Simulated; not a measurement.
# BH2, r2SCAN: a self-consistent calculation at fixed positions

Program: an electronic-structure code (development build), plane waves with its own PAW datasets. The system is an isolated atom, molecule or cluster in a periodic box.

## Input

Lengths are in Å, energies in eV and positions fractional. Keys for the starting density, mixing and convergence are left out.

```yaml
crystal:
  lattice:
    - [9.789017, 0.0, 0.0]
    - [0.0, 9.699746, 0.0]
    - [0.0, 0.0, 9.745448]
  atoms:
    - { symbol: B, position: [0.459059944, 0.509064258, 0.453977379], spin: 1.0 }
    - { symbol: H, position: [0.568957991, 0.568422442, 0.452787609], spin: 0.0 }
    - { symbol: H, position: [0.431042009, 0.431577558, 0.547212391], spin: 0.0 }
kpoints:
  mp_grid: { grid: [1, 1, 1], shift: [0.0, 0.0, 0.0] }
magnetization:
  spin_polarized: true
scf:
  occupations: { method: fermi_dirac }
hamiltonian:
  pseudopotentials: { kind: paw }
  xc: r2scan
basis:
  ecutwfc: 500
```

## Result

- Free energy: -185.1750 eV per cell, -61.7250 eV per atom (its zero depends on the PAW datasets)
- Energy extrapolated to zero smearing: -185.1750 eV per cell
- Valence electrons: 5
- k-points at the start of the run: 1
- Spin: collinear
- Total spin moment of the cell: about 1.0 μB

Electrons near each atom are the smooth valence density's integral over a sphere (radii in Å: B 1.15, H 0.66). The spheres may overlap, only waves up to 11 Å⁻¹ are summed, and the values aren't ionic charges. The spin moments are the program's own, from other spheres that don't overlap.

| Atom | Electrons | Spin moment, μB |
|---|---|---|
| B 1 | 2.67 | 0.12 |
| H 2 | 0.77 | 0.01 |
| H 3 | 0.78 | 0.01 |

Long-wave Fourier components of the smooth valence density, as its integral over the cell times exp(-iG·r), in electrons:

| h k l | d, Å | Re | Im |
|---|---|---|---|
| 1 0 0 | 9.789 | -4.38 | -0.72 |
| 0 0 1 | 9.745 | -4.45 | -0.81 |
| 0 1 0 | 9.700 | -4.51 | 0.16 |
| 1 0 1 | 6.906 | 3.91 | 1.31 |
| 1 0 -1 | 6.906 | 3.92 | -0.08 |
| 1 1 0 | 6.890 | 3.64 | 0.51 |
| 1 -1 0 | 6.890 | 4.29 | 0.82 |
| 0 1 1 | 6.875 | 4.35 | 0.61 |
| 0 1 -1 | 6.875 | 3.70 | -0.86 |
| 1 1 1 | 5.626 | -3.52 | -1.10 |
| 1 1 -1 | 5.626 | -2.97 | 0.20 |
| 1 -1 1 | 5.626 | -3.55 | -1.31 |
| 1 -1 -1 | 5.626 | -4.15 | -0.06 |
| 2 0 0 | 4.894 | 2.93 | 1.04 |

This state isn't known to be the ground state.
